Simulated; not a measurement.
# Pb3Ce, PBE: a self-consistent calculation at fixed positions

Program: an electronic-structure code (development build), plane waves with its own PAW datasets. The cell is a crystal's, with a point defect. It was generated, and needn't be a real material.

## Input

Lengths are in Å, energies in eV and positions fractional. Keys for the starting density, mixing and convergence are left out.

```yaml
crystal:
  lattice:
    - [4.796136, 0.035891, -0.05808]
    - [0.035891, 4.784963, 0.02009]
    - [-0.05808, 0.02009, 4.935012]
  atoms:
    - { symbol: Pb, position: [0.01349, 0.989294, 0.971483] }
    - { symbol: Ce, position: [0.966624, 0.525978, 0.478827] }
    - { symbol: Pb, position: [0.516818, 0.025562, 0.452102] }
    - { symbol: Pb, position: [0.465351, 0.524543, 0.994199] }
kpoints:
  mp_grid: { grid: [4, 4, 4], shift: [0.0, 0.0, 0.0] }
magnetization:
  spin_polarized: false
scf:
  occupations: { method: fermi_dirac }
  lower_state_search: "off"
hamiltonian:
  pseudopotentials: { kind: paw }
  xc: pbe
basis:
  ecutwfc: 420
```

## Result

- Free energy: -42295.9998 eV per cell, -10573.9999 eV per atom (its zero depends on the PAW datasets)
- Energy extrapolated to zero smearing: -42295.8881 eV per cell
- Valence electrons: 54
- k-points at the start of the run: 36
- Spin: not polarised

Electrons near each atom are the smooth valence density's integral over a sphere (radii in Å: Pb 1.40, Ce 1.40). The spheres may overlap, only waves up to 11 Å⁻¹ are summed, and the values aren't ionic charges.

| Atom | Electrons |
|---|---|
| Pb 1 | 12.09 |
| Ce 2 | 9.35 |
| Pb 3 | 12.10 |
| Pb 4 | 12.09 |

Long-wave Fourier components of the smooth valence density, as its integral over the cell times exp(-iG·r), in electrons:

| h k l | d, Å | Re | Im |
|---|---|---|---|
| 0 0 1 | 4.934 | 3.05 | -1.96 |
| 1 0 0 | 4.795 | -2.62 | -0.41 |
| 0 1 0 | 4.784 | 2.78 | 1.94 |
| 1 0 -1 | 3.480 | 2.11 | -7.64 |
| 0 1 1 | 3.450 | -3.09 | 1.71 |
| 0 1 -1 | 3.420 | -2.25 | 2.80 |
| 1 1 0 | 3.413 | 3.27 | 2.36 |
| 1 0 1 | 3.398 | 3.41 | -1.54 |
| 1 -1 0 | 3.361 | 2.74 | -0.67 |
| 1 1 -1 | 2.821 | 23.8 | -5.29 |
| 1 -1 -1 | 2.808 | 23.8 | -0.69 |
| 1 1 1 | 2.792 | 24.5 | 2.75 |
| 1 -1 1 | 2.749 | 22.7 | 7.10 |
| 0 0 2 | 2.467 | 19.2 | 6.67 |

This state isn't known to be the ground state.
